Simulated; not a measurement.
# Ba2Ti2O6, r2SCAN +U: a self-consistent calculation at fixed positions

Program: an electronic-structure code (development build), plane waves with its own PAW datasets. The cell matches entry 9014645 of the Crystallography Open Database, at 1.011 times its volume per atom.

## Input

Lengths are in Å, energies in eV and positions fractional. Keys for the starting density, mixing and convergence are left out.

```yaml
crystal:
  lattice:
    - [-7.99936152, 0.0, 0.0]
    - [0.0, -2.84699394, 2.8552733]
    - [0.0, 2.84699394, 2.8552733]
  atoms:
    - { symbol: Ba, position: [0.0, 0.0, 0.0] }
    - { symbol: Ba, position: [0.5, 0.0, 0.0] }
    - { symbol: Ti, position: [0.25, 0.5124, 0.5124] }
    - { symbol: Ti, position: [0.75, 0.5124, 0.5124] }
    - { symbol: O, position: [0.0, 0.4874, 0.4874] }
    - { symbol: O, position: [0.5, 0.4874, 0.4874] }
    - { symbol: O, position: [0.25, 0.99184, 0.50524] }
    - { symbol: O, position: [0.75, 0.99184, 0.50524] }
    - { symbol: O, position: [0.25, 0.50524, 0.99184] }
    - { symbol: O, position: [0.75, 0.50524, 0.99184] }
kpoints:
  mp_grid: { grid: [3, 5, 5], shift: [0.5, 0.5, 0.5] }
magnetization:
  spin_polarized: false
scf:
  occupations: { method: fermi_dirac }
hamiltonian:
  pseudopotentials: { kind: paw }
  xc: r2scan
  hubbard:
    projectors: all-electron-ortho-atomic
    sites: [{ species: Ti, l: d, u_eff: 1.11 }]
basis:
  ecutwfc: 500
```

## Result

- Free energy: -20365.6651 eV per cell, -2036.5665 eV per atom (its zero depends on the PAW datasets)
- Energy extrapolated to zero smearing: -20365.6651 eV per cell
- Valence electrons: 80
- k-points at the start of the run: 18
- Spin: not polarised

Electrons near each atom are the smooth valence density's integral over a sphere (radii in Å: Ba 1.40, Ti 1.40, O 0.95). The spheres may overlap, only waves up to 11 Å⁻¹ are summed, and the values aren't ionic charges.

| Atom | Electrons |
|---|---|
| Ba 1 | 7.43 |
| Ba 2 | 7.43 |
| Ti 3 | 11.58 |
| Ti 4 | 11.58 |
| O 5 | 5.74 |
| O 6 | 5.74 |
| O 7 | 5.74 |
| O 8 | 5.74 |
| O 9 | 5.74 |
| O 10 | 5.74 |

Eigenvalues of the Hubbard occupation matrices (for one spin):

- Ti 3 3d: 0.18 0.18 0.18 0.28 0.28
- Ti 4 3d: 0.18 0.18 0.18 0.28 0.28

Long-wave Fourier components of the smooth valence density, as its integral over the cell times exp(-iG·r), in electrons:

| h k l | d, Å | Re | Im |
|---|---|---|---|
| 0 1 0 | 4.032 | -16.9 | 1.42 |
| 0 0 1 | 4.032 | -16.9 | 1.42 |
| 2 0 0 | 4.000 | -17.0 | 0.00 |
| 0 1 1 | 2.855 | 10.8 | -1.12 |
| 0 1 -1 | 2.847 | 11.1 | 0.00 |
| 2 0 1 | 2.840 | 10.9 | -2.53 |
| 2 0 -1 | 2.840 | 10.9 | 2.53 |
| 2 1 0 | 2.840 | 10.9 | -2.53 |
| 2 -1 0 | 2.840 | 10.9 | 2.53 |
| 2 1 1 | 2.324 | 14.4 | 3.25 |
| 2 -1 -1 | 2.324 | 14.4 | -3.25 |
| 2 1 -1 | 2.319 | 14.3 | 0.00 |
| 2 -1 1 | 2.319 | 14.3 | 0.00 |
| 0 2 0 | 2.016 | 29.8 | -0.25 |

This state isn't known to be the ground state.
